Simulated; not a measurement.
# Ba4Cu2Br2O4S, r2SCAN: a self-consistent calculation at fixed positions

Program: an electronic-structure code (development build), plane waves with its own PAW datasets. The cell is a crystal's, with a point defect. It was generated, and needn't be a real material.

## Input

Lengths are in Å, energies in eV and positions fractional. Keys for the starting density, mixing and convergence are left out.

```yaml
crystal:
  lattice:
    - [2.179714, 3.77541, 1.0e-06]
    - [-2.179663, 1.258444, 9.985221]
    - [6.539102, -3.775387, 3.2e-05]
  atoms:
    - { symbol: Ba, position: [0.009763, 0.242945, 0.751939] }
    - { symbol: Ba, position: [0.501066, 0.245415, 0.244266] }
    - { symbol: Ba, position: [0.002037, 0.756099, 0.245648] }
    - { symbol: Ba, position: [0.502824, 0.767167, 0.758397] }
    - { symbol: Cu, position: [0.984466, 0.497934, 0.490851], spin: 1.0 }
    - { symbol: Cu, position: [0.503535, 0.500478, 0.001042], spin: -1.0 }
    - { symbol: Br, position: [0.023657, 0.995456, 0.99397] }
    - { symbol: Br, position: [0.504572, 0.003509, 0.496466] }
    - { symbol: O, position: [0.007215, 0.316299, 0.442736] }
    - { symbol: O, position: [0.489337, 0.326558, 0.939154] }
    - { symbol: O, position: [0.005014, 0.682503, 0.566914] }
    - { symbol: O, position: [0.485932, 0.679908, 0.062102] }
    - { symbol: S, position: [0.605721, 0.955717, 0.137751] }
kpoints:
  mp_grid: { grid: [4, 2, 3], shift: [0.0, 0.0, 0.5] }
magnetization:
  spin_polarized: true
scf:
  occupations: { method: methfessel_paxton, width: 0.0113 }
hamiltonian:
  pseudopotentials: { kind: paw }
  xc: r2scan
total_charge: 1
basis:
  ecutwfc: 500
```

## Result

- Free energy: -45905.1999 eV per cell, -3531.1692 eV per atom (its zero depends on the PAW datasets)
- Energy extrapolated to zero smearing: -45905.2000 eV per cell
- Valence electrons: 121
- k-points at the start of the run: 14
- Spin: collinear
- Total spin moment of the cell: about -1.0 μB

Electrons near each atom are the smooth valence density's integral over a sphere (radii in Å: Ba 1.40, Cu 1.40, Br 1.40, O 0.95, S 1.32). The spheres may overlap, only waves up to 11 Å⁻¹ are summed, and the values aren't ionic charges. The spin moments are the program's own, from other spheres that don't overlap.

| Atom | Electrons | Spin moment, μB |
|---|---|---|
| Ba 1 | 7.34 | 0.00 |
| Ba 2 | 7.37 | 0.00 |
| Ba 3 | 7.37 | 0.00 |
| Ba 4 | 7.36 | 0.00 |
| Cu 5 | 18.92 | -0.22 |
| Cu 6 | 19.29 | -0.24 |
| Br 7 | 6.21 | -0.02 |
| Br 8 | 6.11 | -0.01 |
| O 9 | 5.64 | -0.09 |
| O 10 | 5.70 | -0.09 |
| O 11 | 5.62 | -0.10 |
| O 12 | 5.67 | -0.10 |
| S 13 | 5.43 | -0.06 |

Long-wave Fourier components of the smooth valence density, as its integral over the cell times exp(-iG·r), in electrons:

| h k l | d, Å | Re | Im |
|---|---|---|---|
| 0 1 0 | 9.985 | -26.8 | 1.46 |
| 0 0 1 | 7.322 | 4.31 | -4.81 |
| 0 1 -1 | 6.742 | 1.74 | 4.06 |
| 0 1 1 | 5.317 | 3.21 | -0.02 |
| 0 2 0 | 4.993 | 8.18 | 3.89 |
| 0 2 -1 | 4.693 | 1.25 | 5.39 |
| 1 0 0 | 4.359 | -3.50 | 2.47 |
| 1 1 0 | 3.995 | -3.77 | -0.47 |
| 1 -1 0 | 3.995 | -2.00 | 1.29 |
| 1 0 -1 | 3.746 | -46.7 | -2.72 |
| 1 0 1 | 3.746 | -42.8 | 1.06 |
| 0 1 -2 | 3.746 | -44.9 | 3.81 |
| 0 2 1 | 3.723 | 2.47 | -1.72 |
| 1 1 -1 | 3.661 | 32.1 | -0.76 |

This state isn't known to be the ground state.
